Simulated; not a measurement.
# Os2Ga4, ωPBEh: a self-consistent calculation at fixed positions

Program: an electronic-structure code (development build), plane waves with its own PAW datasets. The cell is strained, with displaced atoms. It was generated, and needn't be a real material.

## Input

Lengths are in Å, energies in eV and positions fractional. Keys for the starting density, mixing and convergence are left out.

```yaml
crystal:
  lattice:
    - [-0.073365, 4.789408, -0.053078]
    - [0.070723, -2.443678, 4.294599]
    - [4.253456, 2.33092, 0.005536]
  atoms:
    - { symbol: Os, position: [0.997099, 0.001329, 0.988165] }
    - { symbol: Os, position: [0.241039, 0.504682, 0.508023] }
    - { symbol: Ga, position: [0.655094, 0.988806, 0.656672] }
    - { symbol: Ga, position: [0.316862, 0.985735, 0.319896] }
    - { symbol: Ga, position: [0.594329, 0.517784, 0.847502] }
    - { symbol: Ga, position: [0.926633, 0.500377, 0.168433] }
kpoints:
  mp_grid: { grid: [3, 3, 3], shift: [0, 0, 0] }
magnetization:
  spin_polarized: false
scf:
  occupations: { method: methfessel_paxton, width: 0.2814 }
hamiltonian:
  pseudopotentials: { kind: paw }
  xc: wpbeh
basis:
  ecutwfc: 420
```

## Result

The hybrid ran on the mesh above. Its free energy and density were then corrected to a 5×4×4 mesh, by adding the change that a PBE run showed between the two meshes.

- Free energy: -37885.6137 eV per cell, -6314.2689 eV per atom (its zero depends on the PAW datasets)
- Valence electrons: 84
- k-points at the start of the run: 14
- Spin: not polarised

Electrons near each atom are the smooth valence density's integral over a sphere (radii in Å: Os 1.40, Ga 1.40). The spheres may overlap, only waves up to 11 Å⁻¹ are summed, and the values aren't ionic charges.

| Atom | Electrons |
|---|---|
| Os 1 | 14.91 |
| Os 2 | 14.90 |
| Ga 3 | 12.44 |
| Ga 4 | 12.41 |
| Ga 5 | 12.47 |
| Ga 6 | 12.42 |

Long-wave Fourier components of the smooth valence density, as its integral over the cell times exp(-iG·r), in electrons:

| h k l | d, Å | Re | Im |
|---|---|---|---|
| 0 0 1 | 4.288 | 0.90 | 0.18 |
| 0 1 0 | 4.267 | 0.00 | 3.17 |
| 1 -1 0 | 3.834 | 0.07 | 2.12 |
| 1 0 0 | 3.753 | 2.54 | -1.54 |
| 1 -1 1 | 3.733 | 1.62 | -0.44 |
| 1 0 1 | 3.699 | -0.62 | 1.01 |
| 0 1 1 | 3.047 | -0.78 | -0.35 |
| 0 1 -1 | 3.002 | 0.31 | -0.56 |
| 1 -1 -1 | 2.404 | 24.4 | -24.1 |
| 2 -1 1 | 2.393 | -0.13 | 4.84 |
| 1 -2 0 | 2.391 | -0.61 | 0.41 |
| 1 0 -1 | 2.373 | 22.1 | 22.4 |
| 1 -2 1 | 2.356 | -1.76 | -1.36 |
| 1 1 0 | 2.332 | -1.99 | -3.09 |

This state isn't known to be the ground state.
